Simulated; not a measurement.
# Bi4Fe4O12, PBE +U: a self-consistent calculation at fixed positions

Program: an electronic-structure code (development build), plane waves with its own PAW datasets. The cell matches entry 2102917 of the Crystallography Open Database, at 1.004 times its volume per atom.

## Input

Lengths are in Å, energies in eV and positions fractional. Keys for the starting density, mixing and convergence are left out.

```yaml
crystal:
  lattice:
    - [0.0, 3.24424494, 9.32686873]
    - [-2.80959871, -1.62211245, 9.32686873]
    - [2.80959871, -1.62211245, 9.32686873]
  atoms:
    - { symbol: Bi, position: [0.0, 0.0, 0.0] }
    - { symbol: Bi, position: [0.5, 0.5, 0.5] }
    - { symbol: Bi, position: [0.25, 0.25, 0.25] }
    - { symbol: Bi, position: [0.75, 0.75, 0.75] }
    - { symbol: Fe, position: [0.11118, 0.11118, 0.11118] }
    - { symbol: Fe, position: [0.61118, 0.61118, 0.61118] }
    - { symbol: Fe, position: [0.36118, 0.36118, 0.36118] }
    - { symbol: Fe, position: [0.86118, 0.86118, 0.86118] }
    - { symbol: O, position: [0.49397, 0.02827, 0.90927] }
    - { symbol: O, position: [0.99397, 0.52827, 0.40927] }
    - { symbol: O, position: [0.40927, 0.99397, 0.52827] }
    - { symbol: O, position: [0.90927, 0.49397, 0.02827] }
    - { symbol: O, position: [0.02827, 0.90927, 0.49397] }
    - { symbol: O, position: [0.52827, 0.40927, 0.99397] }
    - { symbol: O, position: [0.27827, 0.74397, 0.15927] }
    - { symbol: O, position: [0.77827, 0.24397, 0.65927] }
    - { symbol: O, position: [0.24397, 0.65927, 0.77827] }
    - { symbol: O, position: [0.74397, 0.15927, 0.27827] }
    - { symbol: O, position: [0.15927, 0.27827, 0.74397] }
    - { symbol: O, position: [0.65927, 0.77827, 0.24397] }
kpoints:
  mp_grid: { grid: [4, 4, 4], shift: [0.5, 0.5, 0.5] }
magnetization:
  spin_polarized: true
scf:
  occupations: { method: fermi_dirac }
hamiltonian:
  pseudopotentials: { kind: paw }
  xc: pbe
  hubbard:
    projectors: all-electron-ortho-atomic
    sites: [{ species: Fe, l: d, u_eff: 6.54 }]
basis:
  ecutwfc: 420
```

## Result

- Free energy: -74301.7837 eV per cell, -3715.0892 eV per atom (its zero depends on the PAW datasets)
- Energy extrapolated to zero smearing: -74301.7837 eV per cell
- Valence electrons: 196
- k-points at the start of the run: 32 (the crystal's symmetry wasn't imposed)
- Spin: collinear
- Total spin moment of the cell: about 0.0 μB

Electrons near each atom are the smooth valence density's integral over a sphere (radii in Å: Bi 1.40, Fe 1.40, O 0.95). The spheres may overlap, only waves up to 11 Å⁻¹ are summed, and the values aren't ionic charges. The spin moments are the program's own, from other spheres that don't overlap.

| Atom | Electrons | Spin moment, μB |
|---|---|---|
| Bi 1 | 12.61 | 0.00 |
| Bi 2 | 12.61 | 0.00 |
| Bi 3 | 12.61 | 0.00 |
| Bi 4 | 12.61 | 0.00 |
| Fe 5 | 15.70 | 3.90 |
| Fe 6 | 15.70 | 3.90 |
| Fe 7 | 15.70 | -3.90 |
| Fe 8 | 15.70 | -3.90 |
| O 9 | 5.68 | 0.04 |
| O 10 | 5.68 | 0.04 |
| O 11 | 5.68 | 0.04 |
| O 12 | 5.68 | 0.04 |
| O 13 | 5.68 | 0.04 |
| O 14 | 5.68 | 0.04 |
| O 15 | 5.68 | -0.04 |
| O 16 | 5.68 | -0.04 |
| O 17 | 5.68 | -0.04 |
| O 18 | 5.68 | -0.04 |
| O 19 | 5.68 | -0.04 |
| O 20 | 5.68 | -0.04 |

Long-wave Fourier components of the smooth valence density, as its integral over the cell times exp(-iG·r), in electrons:

| h k l | d, Å | Re | Im |
|---|---|---|---|
| 1 1 2 | 3.995 | -20.5 | -30.4 |
| 1 2 1 | 3.995 | -20.5 | -30.4 |
| 2 1 1 | 3.995 | -20.5 | -30.4 |
| 3 2 3 | 2.840 | 53.3 | 15.6 |
| 3 3 2 | 2.840 | 53.3 | 15.6 |
| 2 3 3 | 2.840 | 53.3 | 15.6 |
| 0 1 -1 | 2.810 | 52.9 | 0.00 |
| 1 0 -1 | 2.810 | 52.9 | 0.00 |
| 1 -1 0 | 2.810 | 52.9 | 0.00 |
| 2 1 3 | 2.407 | -16.1 | 13.8 |
| 2 3 1 | 2.407 | 16.1 | -13.8 |
| 3 1 2 | 2.407 | 16.1 | -13.8 |
| 3 2 1 | 2.407 | -16.1 | 13.8 |
| 1 2 3 | 2.407 | 16.1 | -13.8 |

This state isn't known to be the ground state.
